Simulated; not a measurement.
# Se2Ho2, PBE +U: a self-consistent calculation at fixed positions

Program: an electronic-structure code (development build), plane waves with its own PAW datasets. The cell matches entry 1538304 of the Crystallography Open Database, at 1.039 times its volume per atom.

## Input

Lengths are in Å, energies in eV and positions fractional. Keys for the starting density, mixing and convergence are left out.

```yaml
crystal:
  lattice:
    - [0.0, 2.8694605, 2.8694605]
    - [5.73892099, 0.0, 5.73892099]
    - [2.8694605, 2.8694605, 0.0]
  atoms:
    - { symbol: Se, position: [0.5, 0.25, 0.5], spin: 0.0 }
    - { symbol: Se, position: [0.5, 0.75, 0.5], spin: 0.0 }
    - { symbol: Ho, position: [0.0, 0.0, 0.0], spin: 4.0 }
    - { symbol: Ho, position: [0.0, 0.5, 0.0], spin: -4.0 }
kpoints:
  mp_grid: { grid: [5, 3, 5], shift: [0.5, 0.0, 0.5] }
magnetization:
  spin_polarized: true
scf:
  occupations: { method: fermi_dirac }
hamiltonian:
  pseudopotentials: { kind: paw }
  xc: pbe
  hubbard:
    projectors: all-electron-ortho-atomic
    sites: [{ species: Ho, l: f, u_eff: 6.48 }]
basis:
  ecutwfc: 420
```

## Result

- Free energy: -33583.0179 eV per cell, -8395.7545 eV per atom (its zero depends on the PAW datasets)
- Energy extrapolated to zero smearing: -33583.0066 eV per cell
- Valence electrons: 74
- k-points at the start of the run: 38 (the crystal's symmetry wasn't imposed)
- Spin: collinear
- Total spin moment of the cell: about 0.0 μB

Electrons near each atom are the smooth valence density's integral over a sphere (radii in Å: Se 1.40, Ho 1.40). The spheres may overlap, only waves up to 11 Å⁻¹ are summed, and the values aren't ionic charges. The spin moments are the program's own, from other spheres that don't overlap.

| Atom | Electrons | Spin moment, μB |
|---|---|---|
| Se 1 | 15.25 | 0.00 |
| Se 2 | 15.25 | 0.00 |
| Ho 3 | 19.06 | 3.04 |
| Ho 4 | 19.06 | -3.04 |

Long-wave Fourier components of the smooth valence density, as its integral over the cell times exp(-iG·r), in electrons:

| h k l | d, Å | Re | Im |
|---|---|---|---|
| 1 0 0 | 3.313 | 5.87 | 0.00 |
| 0 0 1 | 3.313 | 5.87 | 0.00 |
| 1 2 1 | 3.313 | 5.86 | 0.00 |
| 0 2 0 | 3.313 | 5.87 | 0.00 |
| 1 0 1 | 2.869 | 47.9 | 0.00 |
| 0 2 1 | 2.869 | 47.9 | 0.00 |
| 1 2 0 | 2.869 | 47.9 | 0.00 |
| 1 2 2 | 2.029 | 35.1 | 0.00 |
| 1 0 -1 | 2.029 | 35.1 | 0.00 |
| 2 2 1 | 2.029 | 35.1 | 0.00 |
| 1 -2 0 | 2.029 | 35.1 | 0.00 |
| 0 2 -1 | 2.029 | 35.1 | 0.00 |
| 1 4 1 | 2.029 | 35.1 | 0.00 |
| 2 2 2 | 1.730 | 2.45 | 0.00 |

This state isn't known to be the ground state. An open f shell has many self-consistent states, and a run often ends in a higher one.
